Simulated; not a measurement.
# Ni5Ce, r2SCAN: a self-consistent calculation at fixed positions

Program: an electronic-structure code (development build), plane waves with its own PAW datasets. The cell is a known structure type with other elements put in, then strained and with its atoms displaced. It was generated, and needn't be a real material.

## Input

Lengths are in Å, energies in eV and positions fractional. Keys for the starting density, mixing and convergence are left out.

```yaml
crystal:
  lattice:
    - [4.974943, -0.01038, -0.089991]
    - [-2.496461, 4.413894, 0.06742]
    - [-0.073738, 0.021217, 4.049275]
  atoms:
    - { symbol: Ni, position: [0.392833, 0.650308, 0.986317] }
    - { symbol: Ni, position: [0.652699, 0.390616, 0.996885] }
    - { symbol: Ce, position: [0.028373, 0.042046, 0.969748] }
    - { symbol: Ni, position: [0.442788, 0.979051, 0.416042] }
    - { symbol: Ni, position: [0.558731, 0.563252, 0.504436] }
    - { symbol: Ni, position: [0.044668, 0.542587, 0.484892] }
kpoints:
  mp_grid: { grid: [4, 4, 5], shift: [0.5, 0.0, 0.0] }
magnetization:
  spin_polarized: false
scf:
  occupations: { method: fermi_dirac }
  lower_state_search: standard
hamiltonian:
  pseudopotentials: { kind: paw }
  xc: r2scan
basis:
  ecutwfc: 500
```

## Result

- Free energy: -35816.3467 eV per cell, -5969.3911 eV per atom (its zero depends on the PAW datasets)
- Energy extrapolated to zero smearing: -35816.2138 eV per cell
- Valence electrons: 102
- k-points at the start of the run: 40
- Spin: not polarised

Electrons near each atom are the smooth valence density's integral over a sphere (radii in Å: Ni 1.38, Ce 1.40). The spheres may overlap, only waves up to 11 Å⁻¹ are summed, and the values aren't ionic charges.

| Atom | Electrons |
|---|---|
| Ni 1 | 18.01 |
| Ni 2 | 17.87 |
| Ce 3 | 9.35 |
| Ni 4 | 17.80 |
| Ni 5 | 17.95 |
| Ni 6 | 17.81 |

Long-wave Fourier components of the smooth valence density, as its integral over the cell times exp(-iG·r), in electrons:

| h k l | d, Å | Re | Im |
|---|---|---|---|
| 0 1 0 | 4.409 | -28.3 | 13.1 |
| 1 -1 0 | 4.338 | -9.89 | -2.26 |
| 1 0 0 | 4.324 | -28.2 | -2.44 |
| 0 0 1 | 4.047 | -6.48 | -5.84 |
| 1 -1 -1 | 3.015 | 16.8 | -6.72 |
| 0 1 1 | 2.997 | 0.27 | -15.2 |
| 1 0 -1 | 2.995 | -1.16 | 0.29 |
| 0 1 -1 | 2.966 | -0.84 | -3.18 |
| 1 0 1 | 2.917 | -5.76 | 9.36 |
| 1 -1 1 | 2.907 | 11.3 | 11.4 |
| 1 -2 0 | 2.534 | 10.2 | 0.05 |
| 1 1 0 | 2.526 | 14.0 | -15.9 |
| 2 -1 0 | 2.486 | 8.48 | 11.2 |
| 0 2 0 | 2.204 | 29.0 | -11.5 |

This state isn't known to be the ground state.
